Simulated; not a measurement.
# LaRh3Si, a composed functional: a self-consistent calculation at fixed positions

Program: an electronic-structure code (development build), plane waves with its own PAW datasets. The cell is a known structure type with other elements put in, at an estimated volume. It was generated, and needn't be a real material.

## Input

Lengths are in Å, energies in eV and positions fractional. Keys for the starting density, mixing and convergence are left out.

```yaml
crystal:
  lattice:
    - [4.369019, 0.0, 0.0]
    - [0.0, 4.369019, 0.0]
    - [0.0, 0.0, 4.369019]
  atoms:
    - { symbol: La, position: [0.0, 0.0, 0.0] }
    - { symbol: Rh, position: [0.0, 0.5, 0.5] }
    - { symbol: Rh, position: [0.5, 0.0, 0.5] }
    - { symbol: Rh, position: [0.5, 0.5, 0.0] }
    - { symbol: Si, position: [0.5, 0.5, 0.5] }
kpoints:
  mp_grid: { grid: [4, 4, 4], shift: [0.0, 0.0, 0.0] }
magnetization:
  spin_polarized: false
scf:
  occupations: { method: fermi_dirac }
  lower_state_search: "off"
hamiltonian:
  pseudopotentials: { kind: paw }
  xc: { exchange: r2scan, correlation: pbesol }
basis:
  ecutwfc: 500
```

## Result

- Free energy: -26188.7412 eV per cell, -5237.7482 eV per atom (its zero depends on the PAW datasets)
- Energy extrapolated to zero smearing: -26188.7260 eV per cell
- Valence electrons: 66
- k-points at the start of the run: 10
- Spin: not polarised

Electrons near each atom are the smooth valence density's integral over a sphere (radii in Å: La 1.40, Rh 1.40, Si 1.40). The spheres may overlap, only waves up to 11 Å⁻¹ are summed, and the values aren't ionic charges.

| Atom | Electrons |
|---|---|
| La 1 | 8.26 |
| Rh 2 | 16.64 |
| Rh 3 | 16.64 |
| Rh 4 | 16.64 |
| Si 5 | 5.33 |

Long-wave Fourier components of the smooth valence density, as its integral over the cell times exp(-iG·r), in electrons:

| h k l | d, Å | Re | Im |
|---|---|---|---|
| 0 0 1 | 4.369 | -9.27 | 0.00 |
| 0 1 0 | 4.369 | -9.27 | 0.00 |
| 1 0 0 | 4.369 | -9.27 | 0.00 |
| 0 1 1 | 3.089 | -5.71 | 0.00 |
| 0 1 -1 | 3.089 | -5.71 | 0.00 |
| 1 0 1 | 3.089 | -5.71 | 0.00 |
| 1 0 -1 | 3.089 | -5.71 | 0.00 |
| 1 1 0 | 3.089 | -5.71 | 0.00 |
| 1 -1 0 | 3.089 | -5.71 | 0.00 |
| 1 1 1 | 2.522 | 29.5 | 0.00 |
| 1 1 -1 | 2.522 | 29.5 | 0.00 |
| 1 -1 1 | 2.522 | 29.5 | 0.00 |
| 1 -1 -1 | 2.522 | 29.5 | 0.00 |
| 0 0 2 | 2.184 | 24.9 | 0.00 |

This state isn't known to be the ground state.
